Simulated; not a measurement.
# Hg2Ta2O8, r2SCAN: a self-consistent calculation at fixed positions

Program: an electronic-structure code (development build), plane waves with its own PAW datasets. The cell is a known structure type with other elements put in, at an estimated volume. It was generated, and needn't be a real material.

## Input

Lengths are in Å, energies in eV and positions fractional. Keys for the starting density, mixing and convergence are left out.

```yaml
crystal:
  lattice:
    - [3.881169, 0.0, 0.0]
    - [1.940585, -7.447954, 0.0]
    - [0.0, 0.0, -5.57254]
  atoms:
    - { symbol: Hg, position: [0.3183, 0.3634, 0.75] }
    - { symbol: Hg, position: [0.6817, 0.6366, 0.25] }
    - { symbol: Ta, position: [0.0819, 0.8362, 0.75] }
    - { symbol: Ta, position: [0.9181, 0.1638, 0.25] }
    - { symbol: O, position: [0.0, 0.0, 0.0] }
    - { symbol: O, position: [0.0, 0.0, 0.5] }
    - { symbol: O, position: [0.6105, 0.779, 0.75] }
    - { symbol: O, position: [0.3895, 0.221, 0.25] }
    - { symbol: O, position: [0.1763, 0.6474, 0.513] }
    - { symbol: O, position: [0.8237, 0.3526, 0.013] }
    - { symbol: O, position: [0.8237, 0.3526, 0.487] }
    - { symbol: O, position: [0.1763, 0.6474, 0.987] }
kpoints:
  mp_grid: { grid: [5, 3, 3], shift: [0.5, 0.5, 0.5] }
magnetization:
  spin_polarized: false
scf:
  occupations: { method: fermi_dirac }
  lower_state_search: "off"
hamiltonian:
  pseudopotentials: { kind: paw }
  xc: r2scan
basis:
  ecutwfc: 500
```

## Result

- Free energy: -52090.9357 eV per cell, -4340.9113 eV per atom (its zero depends on the PAW datasets)
- Energy extrapolated to zero smearing: -52090.7885 eV per cell
- Valence electrons: 114
- k-points at the start of the run: 16
- Spin: not polarised

Electrons near each atom are the smooth valence density's integral over a sphere (radii in Å: Hg 1.40, Ta 1.40, O 0.95). The spheres may overlap, only waves up to 11 Å⁻¹ are summed, and the values aren't ionic charges.

| Atom | Electrons |
|---|---|
| Hg 1 | 18.25 |
| Hg 2 | 18.25 |
| Ta 3 | 12.44 |
| Ta 4 | 12.44 |
| O 5 | 5.94 |
| O 6 | 5.94 |
| O 7 | 5.75 |
| O 8 | 5.75 |
| O 9 | 5.63 |
| O 10 | 5.63 |
| O 11 | 5.63 |
| O 12 | 5.63 |

Long-wave Fourier components of the smooth valence density, as its integral over the cell times exp(-iG·r), in electrons:

| h k l | d, Å | Re | Im |
|---|---|---|---|
| 0 1 0 | 7.448 | -12.6 | 0.00 |
| 0 1 1 | 4.462 | -3.42 | 0.00 |
| 0 1 -1 | 4.462 | 3.42 | 0.00 |
| 1 0 0 | 3.756 | 13.1 | 0.00 |
| 1 1 0 | 3.756 | 13.1 | 0.00 |
| 0 2 0 | 3.724 | -16.4 | 0.00 |
| 1 0 1 | 3.114 | 25.3 | 0.00 |
| 1 0 -1 | 3.114 | -25.3 | 0.00 |
| 1 1 1 | 3.114 | -25.3 | 0.00 |
| 1 1 -1 | 3.114 | 25.3 | 0.00 |
| 0 2 1 | 3.096 | -38.8 | 0.00 |
| 0 2 -1 | 3.096 | 38.8 | 0.00 |
| 1 2 0 | 3.058 | 20.5 | 0.00 |
| 1 -1 0 | 3.058 | 20.5 | 0.00 |

This state isn't known to be the ground state.
